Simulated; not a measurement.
# Dy2N2, LDA: a self-consistent calculation at fixed positions

Program: an electronic-structure code (development build), plane waves with its own PAW datasets. The cell is a known structure type with other elements put in, at an estimated volume. It was generated, and needn't be a real material.

## Input

Lengths are in Å, energies in eV and positions fractional. Keys for the starting density, mixing and convergence are left out.

```yaml
crystal:
  lattice:
    - [3.49932356, 0.0, 0.0]
    - [-1.74966178, 3.03050427, 0.0]
    - [0.0, 0.0, 5.88413915]
  atoms:
    - { symbol: Dy, position: [0.0, 0.0, 0.0], spin: 5, spin_axis: [1.0, 0.0, 0.0] }
    - { symbol: Dy, position: [0.0, 0.0, 0.5], spin: 5, spin_axis: [1.0, 0.0, 0.0] }
    - { symbol: "N", position: [0.33333, 0.66667, 0.25] }
    - { symbol: "N", position: [0.66666, 0.33333, 0.75] }
kpoints:
  mp_grid: { grid: [6, 6, 3], shift: [0.0, 0.0, 0.5] }
magnetization:
  noncollinear: true
  spin_orbit: false
  spin_spiral: { q: [0.0, 0.0, 0.0] }
scf:
  occupations: { method: fermi_dirac }
hamiltonian:
  pseudopotentials: { kind: paw }
  xc: lda
basis:
  ecutwfc: 420
```

## Result

- Free energy: -21534.0388 eV per cell, -5383.5097 eV per atom (its zero depends on the PAW datasets)
- Energy extrapolated to zero smearing: -21533.7158 eV per cell
- Valence electrons: 50
- k-points at the start of the run: 14
- Spin: spinor wavefunctions

Electrons near each atom are the smooth valence density's integral over a sphere (radii in Å: Dy 1.40, N 1.02). The spheres may overlap, only waves up to 11 Å⁻¹ are summed, and the values aren't ionic charges. The spin moments are the program's own, under a smooth weight round each atom that overlaps its neighbours', so an atom can show some of a neighbour's spin and they needn't add up to the total. Each is in the spiral's frame at its atom.

| Atom | Electrons | Spin moment (x, y, z), μB |
|---|---|---|
| Dy 1 | 17.90 | 4.70, 0.00, 0.00 |
| Dy 2 | 17.90 | 4.70, 0.00, 0.00 |
| N 3 | 4.73 | 0.18, 0.00, 0.00 |
| N 4 | 4.73 | 0.18, 0.00, 0.00 |

Long-wave Fourier components of the smooth valence density, as the integral over the cell of the density times exp(-iG·r), in electrons:

| h k l | d, Å | Re | Im |
|---|---|---|---|
| 0 1 0 | 3.030 | 21.8 | 0.00 |
| 1 0 0 | 3.030 | 21.8 | 0.00 |
| 1 -1 0 | 3.030 | 21.8 | 0.00 |
| 0 0 2 | 2.942 | 17.9 | 0.00 |
| 0 1 1 | 2.694 | 5.44 | 0.00 |
| 0 1 -1 | 2.694 | -5.44 | 0.00 |
| 1 0 1 | 2.694 | -5.44 | 0.00 |
| 1 0 -1 | 2.694 | 5.44 | 0.00 |
| 1 -1 1 | 2.694 | 5.44 | 0.00 |
| 1 -1 -1 | 2.694 | -5.44 | 0.00 |
| 0 1 2 | 2.111 | 20.5 | 0.00 |
| 0 1 -2 | 2.111 | 20.5 | 0.00 |
| 1 0 2 | 2.111 | 20.5 | 0.00 |
| 1 0 -2 | 2.111 | 20.5 | 0.00 |

This state isn't known to be the ground state. An open f shell has many self-consistent states, and a run often ends in a higher one.
